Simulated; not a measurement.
# Cl2O8Pd4As2, a composed functional: a self-consistent calculation at fixed positions

Program: an electronic-structure code (development build), plane waves with its own PAW datasets. The cell is a known structure type with other elements put in, at an estimated volume. It was generated, and needn't be a real material.

## Input

Lengths are in Å, energies in eV and positions fractional. Keys for the starting density, mixing and convergence are left out.

```yaml
crystal:
  lattice:
    - [7.00231, 0.0, 0.0]
    - [0.0, 6.709062, 0.0]
    - [-0.098095, 0.0, 5.017857]
  atoms:
    - { symbol: Cl, position: [0.2426, 0.25, 0.8376] }
    - { symbol: Cl, position: [0.7574, 0.75, 0.1624] }
    - { symbol: O, position: [0.199, 0.5454, 0.3062] }
    - { symbol: O, position: [0.801, 0.0454, 0.6938] }
    - { symbol: O, position: [0.801, 0.4546, 0.6938] }
    - { symbol: O, position: [0.199, 0.9546, 0.3062] }
    - { symbol: Pd, position: [0.0, 0.0, 0.0] }
    - { symbol: Pd, position: [0.0, 0.5, 0.0] }
    - { symbol: O, position: [0.4496, 0.75, 0.6697] }
    - { symbol: O, position: [0.5504, 0.25, 0.3303] }
    - { symbol: O, position: [0.0636, 0.75, 0.7582] }
    - { symbol: O, position: [0.9364, 0.25, 0.2418] }
    - { symbol: Pd, position: [0.2735, 0.25, 0.3538] }
    - { symbol: Pd, position: [0.7265, 0.75, 0.6462] }
    - { symbol: As, position: [0.2471, 0.75, 0.5085] }
    - { symbol: As, position: [0.7529, 0.25, 0.4915] }
kpoints:
  mp_grid: { grid: [3, 3, 4], shift: [0.5, 0.5, 0.0] }
magnetization:
  spin_polarized: false
scf:
  occupations: { method: fermi_dirac }
  lower_state_search: "off"
hamiltonian:
  pseudopotentials: { kind: paw }
  xc: { exchange: pbe, correlation: pbe }
basis:
  ecutwfc: 420
```

## Result

- Free energy: -44290.1088 eV per cell, -2768.1318 eV per atom (its zero depends on the PAW datasets)
- Energy extrapolated to zero smearing: -44289.9117 eV per cell
- Valence electrons: 164
- k-points at the start of the run: 14
- Spin: not polarised

Electrons near each atom are the smooth valence density's integral over a sphere (radii in Å: Cl 1.28, O 0.95, Pd 1.40, As 1.40). The spheres may overlap, only waves up to 11 Å⁻¹ are summed, and the values aren't ionic charges.

| Atom | Electrons |
|---|---|
| Cl 1 | 6.27 |
| Cl 2 | 6.27 |
| O 3 | 5.75 |
| O 4 | 5.75 |
| O 5 | 5.75 |
| O 6 | 5.75 |
| Pd 7 | 17.36 |
| Pd 8 | 17.36 |
| O 9 | 5.85 |
| O 10 | 5.85 |
| O 11 | 5.68 |
| O 12 | 5.68 |
| Pd 13 | 17.45 |
| Pd 14 | 17.45 |
| As 15 | 16.40 |
| As 16 | 16.40 |

Long-wave Fourier components of the smooth valence density, as its integral over the cell times exp(-iG·r), in electrons:

| h k l | d, Å | Re | Im |
|---|---|---|---|
| 1 0 0 | 7.001 | 35.7 | 0.00 |
| 0 0 1 | 5.018 | -19.3 | 0.00 |
| 1 1 0 | 4.844 | -2.34 | 0.00 |
| 1 -1 0 | 4.844 | 2.34 | 0.00 |
| 1 0 -1 | 4.117 | 57.0 | 0.00 |
| 1 0 1 | 4.041 | 9.03 | 0.00 |
| 0 1 1 | 4.018 | -28.8 | 0.00 |
| 0 1 -1 | 4.018 | 28.8 | 0.00 |
| 1 1 -1 | 3.509 | -17.5 | 0.00 |
| 1 -1 -1 | 3.509 | 17.5 | 0.00 |
| 2 0 0 | 3.501 | -29.5 | 0.00 |
| 1 1 1 | 3.462 | -9.01 | 0.00 |
| 1 -1 1 | 3.462 | 9.01 | 0.00 |
| 0 2 0 | 3.354 | -31.8 | 0.00 |

This state isn't known to be the ground state.
